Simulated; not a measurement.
# Ca4Mg8Bi7Cu, a composed functional: a self-consistent calculation at fixed positions

Program: an electronic-structure code (development build), plane waves with its own PAW datasets. The cell is a crystal's, with a point defect. It was generated, and needn't be a real material.

## Input

Lengths are in Å, energies in eV and positions fractional. Keys for the starting density, mixing and convergence are left out.

```yaml
crystal:
  lattice:
    - [9.26815, 0.000334, -0.000543]
    - [-4.633786, 8.028127, 0.000357]
    - [-0.00044, 8.0e-05, 7.506688]
  atoms:
    - { symbol: Ca, position: [0.97296, 0.995021, 0.999037] }
    - { symbol: Ca, position: [0.023535, 0.503561, 0.010578] }
    - { symbol: Ca, position: [0.502694, 0.017817, 0.023451] }
    - { symbol: Ca, position: [0.504297, 0.511693, 0.005453] }
    - { symbol: Mg, position: [0.168924, 0.324646, 0.616307] }
    - { symbol: Mg, position: [0.163633, 0.826162, 0.637354] }
    - { symbol: Mg, position: [0.660463, 0.336918, 0.615884] }
    - { symbol: Mg, position: [0.668026, 0.834584, 0.631092] }
    - { symbol: Mg, position: [0.331904, 0.1708, 0.35568] }
    - { symbol: Mg, position: [0.342644, 0.664018, 0.363718] }
    - { symbol: Mg, position: [0.811691, 0.164473, 0.361952] }
    - { symbol: Mg, position: [0.800931, 0.648899, 0.382866] }
    - { symbol: Bi, position: [0.161388, 0.330067, 0.244299] }
    - { symbol: Bi, position: [0.154095, 0.819189, 0.242069] }
    - { symbol: Bi, position: [0.66073, 0.340265, 0.235327] }
    - { symbol: Bi, position: [0.665491, 0.845899, 0.236532] }
    - { symbol: Bi, position: [0.324619, 0.180454, 0.763112] }
    - { symbol: Bi, position: [0.345467, 0.672826, 0.768945] }
    - { symbol: Cu, position: [0.840193, 0.169911, 0.786348] }
    - { symbol: Bi, position: [0.833623, 0.66477, 0.747387] }
kpoints:
  mp_grid: { grid: [3, 3, 3], shift: [0.0, 0.0, 0.5] }
magnetization:
  spin_polarized: false
scf:
  occupations: { method: gaussian, width: 0.0339 }
  lower_state_search: "off"
hamiltonian:
  pseudopotentials: { kind: paw }
  xc: { exchange: { b88: 0.62, pbe: 0.38 }, correlation: lyp }
basis:
  ecutwfc: 420
```

## Result

- Free energy: -116188.9497 eV per cell, -5809.4475 eV per atom (its zero depends on the PAW datasets)
- Energy extrapolated to zero smearing: -116188.9485 eV per cell
- Valence electrons: 244
- k-points at the start of the run: 14
- Spin: not polarised

Electrons near each atom are the smooth valence density's integral over a sphere (radii in Å: Ca 1.40, Mg 1.40, Bi 1.40, Cu 1.40). The spheres may overlap, only waves up to 11 Å⁻¹ are summed, and the values aren't ionic charges.

| Atom | Electrons |
|---|---|
| Ca 1 | 8.44 |
| Ca 2 | 8.46 |
| Ca 3 | 8.44 |
| Ca 4 | 8.46 |
| Mg 5 | 8.98 |
| Mg 6 | 8.92 |
| Mg 7 | 8.94 |
| Mg 8 | 8.94 |
| Mg 9 | 8.95 |
| Mg 10 | 8.95 |
| Mg 11 | 8.94 |
| Mg 12 | 9.02 |
| Bi 13 | 13.17 |
| Bi 14 | 13.10 |
| Bi 15 | 13.20 |
| Bi 16 | 13.19 |
| Bi 17 | 13.11 |
| Bi 18 | 13.11 |
| Cu 19 | 18.27 |
| Bi 20 | 13.15 |

Long-wave Fourier components of the smooth valence density, as its integral over the cell times exp(-iG·r), in electrons:

| h k l | d, Å | Re | Im |
|---|---|---|---|
| 0 1 0 | 8.028 | -0.29 | -4.97 |
| 1 0 0 | 8.027 | -0.07 | 6.31 |
| 1 -1 0 | 8.027 | 1.09 | 7.41 |
| 0 0 1 | 7.507 | -5.38 | 0.91 |
| 0 1 1 | 5.483 | 5.91 | -0.04 |
| 0 1 -1 | 5.483 | 1.53 | -4.75 |
| 1 0 -1 | 5.483 | 5.28 | -5.24 |
| 1 -1 -1 | 5.483 | 0.71 | 4.33 |
| 1 0 1 | 5.483 | -1.31 | 6.30 |
| 1 -1 1 | 5.482 | -7.73 | 7.69 |
| 1 1 0 | 4.635 | 5.66 | 1.80 |
| 1 -2 0 | 4.635 | -5.85 | 6.38 |
| 2 -1 0 | 4.634 | -5.73 | 1.30 |
| 0 2 0 | 4.014 | -50.3 | -7.32 |

This state isn't known to be the ground state.
